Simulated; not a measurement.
# Ge2Se4Li2N2O6, PBE: a self-consistent calculation at fixed positions

Program: an electronic-structure code (development build), plane waves with its own PAW datasets. The cell is a stack of two films. It was generated, and needn't be a real material.

## Input

Lengths are in Å, energies in eV and positions fractional. Keys for the starting density, mixing and convergence are left out.

```yaml
crystal:
  lattice:
    - [6.032697, 0.070144, 0.164976]
    - [2.208484, 4.63632, -0.016393]
    - [0.263523, -0.157197, 9.54444]
  atoms:
    - { symbol: Ge, position: [0.480105, 0.256553, 0.277183] }
    - { symbol: Se, position: [0.401223, 0.026852, 0.513221] }
    - { symbol: Se, position: [0.532711, 0.95151, 0.061294] }
    - { symbol: Se, position: [0.167958, 0.685912, 0.194467] }
    - { symbol: Se, position: [0.793984, 0.34822, 0.320955] }
    - { symbol: Ge, position: [0.100954, 0.956049, 0.408152] }
    - { symbol: Li, position: [0.600265, 0.276449, 0.646684] }
    - { symbol: Li, position: [0.191959, 0.989155, 0.817196] }
    - { symbol: "N", position: [0.492357, 0.328669, 0.913407] }
    - { symbol: "N", position: [0.894713, 0.658307, 0.721366] }
    - { symbol: O, position: [0.476548, 0.845137, 0.92626] }
    - { symbol: O, position: [0.378201, 0.656301, 0.724981] }
    - { symbol: O, position: [0.396852, 0.14924, 0.75112] }
    - { symbol: O, position: [0.902852, 0.187226, 0.724588] }
    - { symbol: O, position: [0.016744, 0.329883, 0.926229] }
    - { symbol: O, position: [0.034752, 0.800242, 0.911334] }
kpoints:
  mp_grid: { grid: [4, 4, 2], shift: [0.5, 0.5, 0.5] }
magnetization:
  spin_polarized: false
scf:
  occupations: { method: fermi_dirac }
  lower_state_search: "off"
hamiltonian:
  pseudopotentials: { kind: paw }
  xc: pbe
basis:
  ecutwfc: 420
```

## Result

- Free energy: -35016.0029 eV per cell, -2188.5002 eV per atom (its zero depends on the PAW datasets)
- Energy extrapolated to zero smearing: -35015.7372 eV per cell
- Valence electrons: 144
- k-points at the start of the run: 16
- Spin: not polarised

Electrons near each atom are the smooth valence density's integral over a sphere (radii in Å: Ge 1.40, Se 1.40, Li 1.40, N 1.02, O 0.95). The spheres may overlap, only waves up to 11 Å⁻¹ are summed, and the values aren't ionic charges.

| Atom | Electrons |
|---|---|
| Ge 1 | 13.14 |
| Se 2 | 14.93 |
| Se 3 | 16.20 |
| Se 4 | 14.96 |
| Se 5 | 15.21 |
| Ge 6 | 13.08 |
| Li 7 | 3.75 |
| Li 8 | 5.36 |
| N 9 | 4.10 |
| N 10 | 3.95 |
| O 11 | 5.86 |
| O 12 | 5.30 |
| O 13 | 5.33 |
| O 14 | 5.28 |
| O 15 | 5.18 |
| O 16 | 5.18 |

Long-wave Fourier components of the smooth valence density, as its integral over the cell times exp(-iG·r), in electrons:

| h k l | d, Å | Re | Im |
|---|---|---|---|
| 0 0 1 | 9.530 | 0.48 | -15.1 |
| 1 0 0 | 5.408 | -16.8 | -17.6 |
| 1 0 1 | 4.838 | -3.97 | 2.52 |
| 0 0 2 | 4.765 | -13.3 | 16.8 |
| 1 1 0 | 4.669 | 3.80 | -2.01 |
| 0 1 0 | 4.608 | 25.2 | -7.57 |
| 1 0 -1 | 4.579 | -5.34 | 2.25 |
| 1 1 1 | 4.228 | -1.02 | -1.62 |
| 0 1 -1 | 4.205 | -3.25 | 11.0 |
| 1 1 -1 | 4.159 | -22.7 | 23.8 |
| 0 1 1 | 4.095 | -10.8 | 19.5 |
| 1 0 2 | 3.694 | -14.1 | 10.1 |
| 1 0 -2 | 3.467 | -6.23 | -18.7 |
| 1 1 2 | 3.370 | -13.1 | -1.37 |

This state isn't known to be the ground state.
